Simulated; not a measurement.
# Rb2O6N2, r2SCAN: a self-consistent calculation at fixed positions

Program: an electronic-structure code (development build), plane waves with its own PAW datasets. The cell matches entry 2106532 of the Crystallography Open Database, at 1.046 times its volume per atom.

## Input

Lengths are in Å, energies in eV and positions fractional. Keys for the starting density, mixing and convergence are left out.

```yaml
crystal:
  lattice:
    - [5.752828, 0.0, 0.0]
    - [0.0, 5.259468, 0.0]
    - [0.0, 0.0, 4.870667]
  atoms:
    - { symbol: Rb, position: [0.0, 0.5, 0.6] }
    - { symbol: Rb, position: [0.5, 0.0, 0.4] }
    - { symbol: O, position: [0.0, 0.0, 0.26] }
    - { symbol: O, position: [0.5, 0.5, 0.74] }
    - { symbol: O, position: [0.19, 0.0, 0.87] }
    - { symbol: O, position: [0.81, 0.0, 0.87] }
    - { symbol: O, position: [0.69, 0.5, 0.13] }
    - { symbol: O, position: [0.31, 0.5, 0.13] }
    - { symbol: "N", position: [0.0, 0.0, 0.0] }
    - { symbol: "N", position: [0.5, 0.5, 0.0] }
kpoints:
  mp_grid: { grid: [3, 4, 4], shift: [0.0, 0.0, 0.5] }
magnetization:
  spin_polarized: false
scf:
  occupations: { method: fermi_dirac }
  lower_state_search: "off"
hamiltonian:
  pseudopotentials: { kind: paw }
  xc: r2scan
basis:
  ecutwfc: 500
```

## Result

- Free energy: -10732.0221 eV per cell, -1073.2022 eV per atom (its zero depends on the PAW datasets)
- Energy extrapolated to zero smearing: -10732.0221 eV per cell
- Valence electrons: 64
- k-points at the start of the run: 12
- Spin: not polarised

Electrons near each atom are the smooth valence density's integral over a sphere (radii in Å: Rb 1.40, O 0.95, N 1.02). The spheres may overlap, only waves up to 11 Å⁻¹ are summed, and the values aren't ionic charges.

| Atom | Electrons |
|---|---|
| Rb 1 | 7.47 |
| Rb 2 | 7.47 |
| O 3 | 5.97 |
| O 4 | 5.97 |
| O 5 | 5.97 |
| O 6 | 5.97 |
| O 7 | 5.97 |
| O 8 | 5.97 |
| N 9 | 6.62 |
| N 10 | 6.62 |

Long-wave Fourier components of the smooth valence density, as the integral over the cell of the density times exp(-iG·r), in electrons:

| h k l | d, Å | Re | Im |
|---|---|---|---|
| 0 0 1 | 4.871 | 11.5 | 0.00 |
| 1 1 0 | 3.882 | 13.6 | 0.00 |
| 1 -1 0 | 3.882 | 13.6 | 0.00 |
| 1 0 1 | 3.717 | 0.00 | 1.62 |
| 1 0 -1 | 3.717 | 0.00 | -1.62 |
| 0 1 1 | 3.574 | 0.00 | -1.52 |
| 0 1 -1 | 3.574 | 0.00 | 1.52 |
| 1 1 1 | 3.036 | 16.5 | 0.00 |
| 1 1 -1 | 3.036 | 16.5 | 0.00 |
| 1 -1 1 | 3.036 | 16.5 | 0.00 |
| 1 -1 -1 | 3.036 | 16.5 | 0.00 |
| 2 0 0 | 2.876 | 9.16 | 0.00 |
| 0 2 0 | 2.630 | 36.4 | 0.00 |
| 2 0 1 | 2.477 | -8.50 | 0.00 |

This state isn't known to be the ground state.
